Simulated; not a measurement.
# B2Sr6P4, a composed functional: a self-consistent calculation at fixed positions

Program: an electronic-structure code (development build), plane waves with its own PAW datasets. The cell is a known structure type with other elements put in, at an estimated volume. It was generated, and needn't be a real material.

## Input

Lengths are in Å, energies in eV and positions fractional. Keys for the starting density, mixing and convergence are left out.

```yaml
crystal:
  lattice:
    - [4.418507, 4.277604, 0.0]
    - [4.418507, -4.277604, 0.0]
    - [3.061734, 0.0, -8.17593]
  atoms:
    - { symbol: B, position: [0.2147, 0.7853, 0.75] }
    - { symbol: B, position: [0.7853, 0.2147, 0.25] }
    - { symbol: Sr, position: [0.15627, 0.84373, 0.25] }
    - { symbol: Sr, position: [0.84373, 0.15627, 0.75] }
    - { symbol: P, position: [0.09941, 0.65795, 0.64484] }
    - { symbol: P, position: [0.34205, 0.90059, 0.85516] }
    - { symbol: P, position: [0.90059, 0.34205, 0.35516] }
    - { symbol: P, position: [0.65795, 0.09941, 0.14484] }
    - { symbol: Sr, position: [0.34199, 0.24225, 0.4823] }
    - { symbol: Sr, position: [0.75775, 0.65801, 0.0177] }
    - { symbol: Sr, position: [0.65801, 0.75775, 0.5177] }
    - { symbol: Sr, position: [0.24225, 0.34199, 0.9823] }
kpoints:
  mp_grid: { grid: [3, 3, 3], shift: [0.0, 0.0, 0.0] }
magnetization:
  spin_polarized: false
scf:
  occupations: { method: fermi_dirac }
  lower_state_search: "off"
hamiltonian:
  pseudopotentials: { kind: paw }
  xc: { exchange: rpw86, correlation: lda }
total_charge: 1
basis:
  ecutwfc: 420
```

## Result

- Free energy: -25223.5921 eV per cell, -2101.9660 eV per atom (its zero depends on the PAW datasets)
- Energy extrapolated to zero smearing: -25223.4598 eV per cell
- Valence electrons: 85
- k-points at the start of the run: 10
- Spin: not polarised

Electrons near each atom are the smooth valence density's integral over a sphere (radii in Å: B 1.15, Sr 1.40, P 1.39). The spheres may overlap, only waves up to 11 Å⁻¹ are summed, and the values aren't ionic charges.

| Atom | Electrons |
|---|---|
| B 1 | 3.67 |
| B 2 | 3.67 |
| Sr 3 | 8.05 |
| Sr 4 | 8.05 |
| P 5 | 4.98 |
| P 6 | 4.98 |
| P 7 | 4.98 |
| P 8 | 4.98 |
| Sr 9 | 8.05 |
| Sr 10 | 8.05 |
| Sr 11 | 8.05 |
| Sr 12 | 8.05 |

Long-wave Fourier components of the smooth valence density, as its integral over the cell times exp(-iG·r), in electrons:

| h k l | d, Å | Re | Im |
|---|---|---|---|
| 0 1 0 | 5.948 | 3.97 | 0.00 |
| 1 0 0 | 5.948 | 3.97 | 0.00 |
| 0 1 1 | 5.517 | -3.59 | 0.00 |
| 1 0 1 | 5.517 | 3.59 | 0.00 |
| 0 1 -1 | 4.320 | -1.44 | 0.00 |
| 1 0 -1 | 4.320 | 1.44 | 0.00 |
| 1 -1 0 | 4.278 | 0.24 | 0.00 |
| 1 1 0 | 4.138 | -4.24 | 0.00 |
| 0 0 2 | 4.088 | 4.54 | 0.00 |
| 0 1 2 | 3.853 | -7.30 | 0.00 |
| 1 0 2 | 3.853 | -7.30 | 0.00 |
| 1 -1 -1 | 3.790 | 7.32 | 0.00 |
| 1 -1 1 | 3.790 | -7.32 | 0.00 |
| 1 1 2 | 3.609 | -26.0 | 0.00 |

This state isn't known to be the ground state.
